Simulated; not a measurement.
# H4Al4Sr2Ni2Ga4Nd2, PBE: a self-consistent calculation at fixed positions

Program: an electronic-structure code (development build), plane waves with its own PAW datasets. The cell is a stack of two films. It was generated, and needn't be a real material.

## Input

Lengths are in Å, energies in eV and positions fractional. Keys for the starting density, mixing and convergence are left out.

```yaml
crystal:
  lattice:
    - [4.298302, -0.166201, -0.097311]
    - [0.168814, -4.486403, 0.028566]
    - [-0.379897, -0.109792, 16.914297]
  atoms:
    - { symbol: H, position: [0.627793, 0.273661, 0.21221] }
    - { symbol: H, position: [0.144162, 0.256697, 0.464597] }
    - { symbol: H, position: [0.640699, 0.074915, 0.047215] }
    - { symbol: H, position: [0.16328, 0.04454, 0.295532] }
    - { symbol: Al, position: [0.664978, 0.585119, 0.20711] }
    - { symbol: Al, position: [0.131275, 0.641958, 0.46986] }
    - { symbol: Al, position: [0.618429, 0.688259, 0.049149] }
    - { symbol: Al, position: [0.170585, 0.692649, 0.307245] }
    - { symbol: Sr, position: [0.152307, 0.147723, 0.131789] }
    - { symbol: Sr, position: [0.671896, 0.13861, 0.390016] }
    - { symbol: Ni, position: [0.92279, 0.67296, 0.761975] }
    - { symbol: Ni, position: [0.953285, 0.681158, 0.613004] }
    - { symbol: Ga, position: [0.432441, 0.682632, 0.693612] }
    - { symbol: Nd, position: [0.414709, 0.213505, 0.557081] }
    - { symbol: Nd, position: [0.409485, 0.19112, 0.814164] }
    - { symbol: Ga, position: [0.91339, 0.694322, 0.875202] }
    - { symbol: Ga, position: [0.431275, 0.708932, 0.954326] }
    - { symbol: Ga, position: [0.961585, 0.219832, 0.692241] }
kpoints:
  mp_grid: { grid: [4, 4, 1], shift: [0.5, 0.0, 0.0] }
magnetization:
  spin_polarized: false
scf:
  occupations: { method: fermi_dirac }
  lower_state_search: "off"
hamiltonian:
  pseudopotentials: { kind: paw }
  xc: pbe
basis:
  ecutwfc: 420
```

## Result

- Free energy: -50769.0633 eV per cell, -2820.5035 eV per atom (its zero depends on the PAW datasets)
- Energy extrapolated to zero smearing: -50768.3810 eV per cell
- Valence electrons: 152
- k-points at the start of the run: 8
- Spin: not polarised

Electrons near each atom are the smooth valence density's integral over a sphere (radii in Å: H 0.66, Al 1.40, Sr 1.40, Ni 1.38, Ga 1.40, Nd 1.40). The spheres may overlap, only waves up to 11 Å⁻¹ are summed, and the values aren't ionic charges.

| Atom | Electrons |
|---|---|
| H 1 | 0.77 |
| H 2 | 0.75 |
| H 3 | 0.65 |
| H 4 | 0.70 |
| Al 5 | 2.38 |
| Al 6 | 2.25 |
| Al 7 | 3.13 |
| Al 8 | 2.19 |
| Sr 9 | 8.05 |
| Sr 10 | 8.09 |
| Ni 11 | 18.28 |
| Ni 12 | 17.62 |
| Ga 13 | 12.22 |
| Nd 14 | 11.73 |
| Nd 15 | 11.58 |
| Ga 16 | 12.70 |
| Ga 17 | 12.54 |
| Ga 18 | 12.21 |

Long-wave Fourier components of the smooth valence density, as its integral over the cell times exp(-iG·r), in electrons:

| h k l | d, Å | Re | Im |
|---|---|---|---|
| 0 0 1 | 16.900 | -8.51 | 60.8 |
| 0 0 2 | 8.450 | -20.7 | -11.2 |
| 0 0 3 | 5.633 | 6.73 | -1.98 |
| 0 1 0 | 4.476 | -10.9 | 21.9 |
| 0 1 1 | 4.344 | -27.4 | -4.32 |
| 0 1 -1 | 4.311 | 26.5 | 31.0 |
| 1 0 0 | 4.286 | 13.3 | 1.31 |
| 0 0 4 | 4.225 | -10.6 | 5.94 |
| 1 0 -1 | 4.200 | -2.72 | -21.1 |
| 1 0 1 | 4.109 | -12.8 | 13.6 |
| 0 1 2 | 3.981 | 0.96 | -0.06 |
| 0 1 -2 | 3.930 | 9.89 | -6.50 |
| 1 0 -2 | 3.895 | -13.1 | 5.59 |
| 1 0 2 | 3.753 | -27.2 | -20.5 |

This state isn't known to be the ground state.
